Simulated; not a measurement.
# Te4Li8, PBE: a self-consistent calculation at fixed positions

Program: an electronic-structure code (development build), plane waves with its own PAW datasets. The cell is strained, with displaced atoms. It was generated, and needn't be a real material.

## Input

Lengths are in Å, energies in eV and positions fractional. Keys for the starting density, mixing and convergence are left out.

```yaml
crystal:
  lattice:
    - [-3.281094, 0.020455, 3.311244]
    - [3.286002, -6.460886, 3.275242]
    - [3.263647, 6.479441, 3.334707]
  atoms:
    - { symbol: Te, position: [0.990541, 0.011272, 0.999633] }
    - { symbol: Te, position: [0.00502, 0.498912, 0.503122] }
    - { symbol: Te, position: [0.506678, 0.000342, 0.491423] }
    - { symbol: Te, position: [0.495796, 0.488245, 0.995456] }
    - { symbol: Li, position: [0.004627, 0.123454, 0.370128] }
    - { symbol: Li, position: [0.01062, 0.629458, 0.872936] }
    - { symbol: Li, position: [0.507672, 0.131402, 0.886027] }
    - { symbol: Li, position: [0.492043, 0.632973, 0.371175] }
    - { symbol: Li, position: [0.002457, 0.382529, 0.113024] }
    - { symbol: Li, position: [0.001825, 0.874787, 0.623321] }
    - { symbol: Li, position: [0.501041, 0.376057, 0.625782] }
    - { symbol: Li, position: [0.504008, 0.884227, 0.121055] }
kpoints:
  mp_grid: { grid: [4, 3, 3], shift: [0.5, 0.0, 0.0] }
magnetization:
  spin_polarized: false
scf:
  occupations: { method: fermi_dirac }
  lower_state_search: "off"
hamiltonian:
  pseudopotentials: { kind: paw }
  xc: pbe
basis:
  ecutwfc: 420
```

## Result

- Free energy: -29569.7727 eV per cell, -2464.1477 eV per atom (its zero depends on the PAW datasets)
- Energy extrapolated to zero smearing: -29569.7727 eV per cell
- Valence electrons: 88
- k-points at the start of the run: 18
- Spin: not polarised

Electrons near each atom are the smooth valence density's integral over a sphere (radii in Å: Te 1.40, Li 1.40). The spheres may overlap, only waves up to 11 Å⁻¹ are summed, and the values aren't ionic charges.

| Atom | Electrons |
|---|---|
| Te 1 | 14.24 |
| Te 2 | 14.22 |
| Te 3 | 14.23 |
| Te 4 | 14.24 |
| Li 5 | 2.62 |
| Li 6 | 2.58 |
| Li 7 | 2.66 |
| Li 8 | 2.59 |
| Li 9 | 2.65 |
| Li 10 | 2.58 |
| Li 11 | 2.62 |
| Li 12 | 2.59 |

Long-wave Fourier components of the smooth valence density, as the integral over the cell of the density times exp(-iG·r), in electrons:

| h k l | d, Å | Re | Im |
|---|---|---|---|
| 0 0 1 | 7.569 | 0.36 | -0.08 |
| 0 1 0 | 7.540 | 0.09 | -2.18 |
| 0 1 -1 | 6.470 | -0.08 | -0.50 |
| 1 0 0 | 4.661 | -0.02 | 0.34 |
| 0 1 1 | 4.652 | 0.04 | -3.57 |
| 1 0 1 | 3.991 | -0.12 | 1.11 |
| 1 1 0 | 3.969 | 0.04 | 2.28 |
| 1 -1 0 | 3.961 | -0.36 | 1.92 |
| 1 0 -1 | 3.947 | -0.07 | -0.34 |
| 0 1 -2 | 3.919 | 0.08 | -3.27 |
| 0 2 -1 | 3.907 | 0.37 | 0.32 |
| 1 -1 1 | 3.798 | 44.8 | 0.79 |
| 0 0 2 | 3.784 | 45.5 | 1.47 |
| 0 2 0 | 3.770 | 44.8 | 0.19 |

This state isn't known to be the ground state.
